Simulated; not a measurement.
# S2Be2O8, PBE: a self-consistent calculation at fixed positions

Program: an electronic-structure code (development build), plane waves with its own PAW datasets. The cell is a slab in vacuum. It was generated, and needn't be a real material.

## Input

Lengths are in Å, energies in eV and positions fractional. Keys for the starting density, mixing and convergence are left out.

```yaml
crystal:
  lattice:
    - [4.537605, 0.0, 0.0]
    - [0.272569, 4.425609, 0.0]
    - [0.0, 0.0, 16.564719]
  atoms:
    - { symbol: S, position: [0.062641, 0.049997, 0.030978] }
    - { symbol: S, position: [0.512829, 0.570633, 0.239992] }
    - { symbol: Be, position: [0.039738, 0.559616, 0.13326] }
    - { symbol: Be, position: [0.502753, 0.060805, 0.338904] }
    - { symbol: O, position: [0.746468, 0.447594, 0.171195] }
    - { symbol: O, position: [0.214346, 0.960099, 0.393581] }
    - { symbol: O, position: [0.167392, 0.297113, 0.084884] }
    - { symbol: O, position: [0.590799, 0.835098, 0.283812] }
    - { symbol: O, position: [0.298651, 0.679257, 0.178582] }
    - { symbol: O, position: [0.720212, 0.198309, 0.390145] }
    - { symbol: O, position: [0.910022, 0.842127, 0.077074] }
    - { symbol: O, position: [0.357675, 0.337255, 0.296953] }
kpoints:
  mp_grid: { grid: [4, 4, 1], shift: [0.5, 0.0, 0.0] }
magnetization:
  spin_polarized: false
scf:
  occupations: { method: gaussian, width: 0.0192 }
  lower_state_search: "off"
hamiltonian:
  pseudopotentials: { kind: paw }
  xc: pbe
basis:
  ecutwfc: 420
```

## Result

- Free energy: -6518.8713 eV per cell, -543.2393 eV per atom (its zero depends on the PAW datasets)
- Energy extrapolated to zero smearing: -6518.8685 eV per cell
- Valence electrons: 64
- k-points at the start of the run: 8
- Spin: not polarised

Electrons near each atom are the smooth valence density's integral over a sphere (radii in Å: S 1.32, Be 1.31, O 0.95). The spheres may overlap, only waves up to 11 Å⁻¹ are summed, and the values aren't ionic charges.

| Atom | Electrons |
|---|---|
| S 1 | 7.64 |
| S 2 | 9.21 |
| Be 3 | 5.50 |
| Be 4 | 6.52 |
| O 5 | 5.83 |
| O 6 | 5.26 |
| O 7 | 5.96 |
| O 8 | 6.12 |
| O 9 | 6.08 |
| O 10 | 5.37 |
| O 11 | 6.05 |
| O 12 | 5.82 |

Long-wave Fourier components of the smooth valence density, as its integral over the cell times exp(-iG·r), in electrons:

| h k l | d, Å | Re | Im |
|---|---|---|---|
| 0 0 1 | 16.565 | 9.65 | -45.2 |
| 0 0 2 | 8.282 | -9.43 | -5.12 |
| 0 0 3 | 5.522 | 5.02 | -10.3 |
| 1 0 0 | 4.529 | -2.34 | -4.16 |
| 0 1 0 | 4.426 | 1.06 | -0.86 |
| 1 0 1 | 4.369 | 9.28 | 6.44 |
| 1 0 -1 | 4.369 | 13.4 | -10.6 |
| 0 1 1 | 4.276 | -3.60 | 7.41 |
| 0 1 -1 | 4.276 | -6.18 | -0.77 |
| 0 0 4 | 4.141 | -7.23 | -5.86 |
| 1 0 2 | 3.974 | 16.9 | -11.3 |
| 1 0 -2 | 3.974 | 18.6 | 8.87 |
| 0 1 2 | 3.903 | 17.5 | 6.16 |
| 0 1 -2 | 3.903 | 5.74 | -16.4 |

This state isn't known to be the ground state.
